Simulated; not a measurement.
# O10Ti6, a composed functional: a self-consistent calculation at fixed positions

Program: an electronic-structure code (development build), plane waves with its own PAW datasets. The cell is a slab in vacuum. It was generated, and needn't be a real material.

## Input

Lengths are in Å, energies in eV and positions fractional. Keys for the starting density, mixing and convergence are left out.

```yaml
crystal:
  lattice:
    - [9.597693, 0.0, 0.0]
    - [0.175128, -5.328176, 0.0]
    - [0.0, 0.0, 20.38627295]
  atoms:
    - { symbol: O, position: [0.837228, 0.704287, 0.54780772] }
    - { symbol: O, position: [0.158871, 0.864267, 0.56521377] }
    - { symbol: O, position: [0.563766, 0.548316, 0.53246545] }
    - { symbol: O, position: [0.445754, 0.018199, 0.58305277] }
    - { symbol: Ti, position: [0.635099, 0.881319, 0.56538302] }
    - { symbol: Ti, position: [0.368865, 0.693106, 0.54761696] }
    - { symbol: O, position: [0.756049, 0.461714, 0.42107291] }
    - { symbol: O, position: [0.252006, 0.361398, 0.51412149] }
    - { symbol: Ti, position: [0.73155, 0.40255, 0.51963207] }
    - { symbol: Ti, position: [0.264544, 0.424214, 0.41694723] }
    - { symbol: Ti, position: [0.957803, 0.002549, 0.58019509] }
    - { symbol: Ti, position: [0.049829, 0.557682, 0.53477236] }
    - { symbol: O, position: [0.656231, 0.066764, 0.48352204] }
    - { symbol: O, position: [0.346111, 0.758632, 0.45240361] }
    - { symbol: O, position: [0.945895, 0.215391, 0.50139471] }
    - { symbol: O, position: [0.062744, 0.600993, 0.4381629] }
kpoints:
  mp_grid: { grid: [2, 4, 1], shift: [0.0, 0.0, 0.0] }
magnetization:
  spin_polarized: false
scf:
  occupations: { method: fermi_dirac }
  lower_state_search: "off"
hamiltonian:
  pseudopotentials: { kind: paw }
  xc: { exchange: { rpbe: 0.16, b88: 0.84 }, correlation: pbesol }
efield:
  axis: 3
  dipole_correction: true
basis:
  ecutwfc: 420
```

## Result

- Free energy: -20756.1984 eV per cell, -1297.2624 eV per atom (its zero depends on the PAW datasets)
- Energy extrapolated to zero smearing: -20755.9762 eV per cell
- Valence electrons: 132
- k-points at the start of the run: 6
- Spin: not polarised

Electrons near each atom are the smooth valence density's integral over a sphere (radii in Å: O 0.95, Ti 1.40). The spheres may overlap, only waves up to 11 Å⁻¹ are summed, and the values aren't ionic charges.

| Atom | Electrons |
|---|---|
| O 1 | 5.67 |
| O 2 | 5.58 |
| O 3 | 5.76 |
| O 4 | 5.55 |
| Ti 5 | 11.27 |
| Ti 6 | 11.04 |
| O 7 | 5.33 |
| O 8 | 5.55 |
| Ti 9 | 11.58 |
| Ti 10 | 10.68 |
| Ti 11 | 11.00 |
| Ti 12 | 11.03 |
| O 13 | 5.51 |
| O 14 | 5.52 |
| O 15 | 5.54 |
| O 16 | 5.47 |

Long-wave Fourier components of the smooth valence density, as its integral over the cell times exp(-iG·r), in electrons:

| h k l | d, Å | Re | Im |
|---|---|---|---|
| 0 0 1 | 20.386 | -123 | 13.4 |
| 0 0 2 | 10.193 | 97.2 | -24.4 |
| 1 0 0 | 9.592 | 4.00 | 0.34 |
| 1 0 1 | 8.680 | -9.09 | -0.95 |
| 1 0 -1 | 8.680 | 1.83 | -1.00 |
| 1 0 2 | 6.986 | 12.1 | 2.79 |
| 1 0 -2 | 6.986 | -6.80 | 2.68 |
| 0 0 3 | 6.795 | -62.6 | 31.4 |
| 1 0 3 | 5.545 | -12.6 | -5.35 |
| 1 0 -3 | 5.545 | 9.66 | -4.96 |
| 0 1 0 | 5.328 | -16.4 | 15.2 |
| 0 1 1 | 5.155 | 8.50 | 0.02 |
| 0 1 -1 | 5.155 | 24.3 | -27.7 |
| 0 0 4 | 5.097 | 27.2 | -34.2 |

This state isn't known to be the ground state.
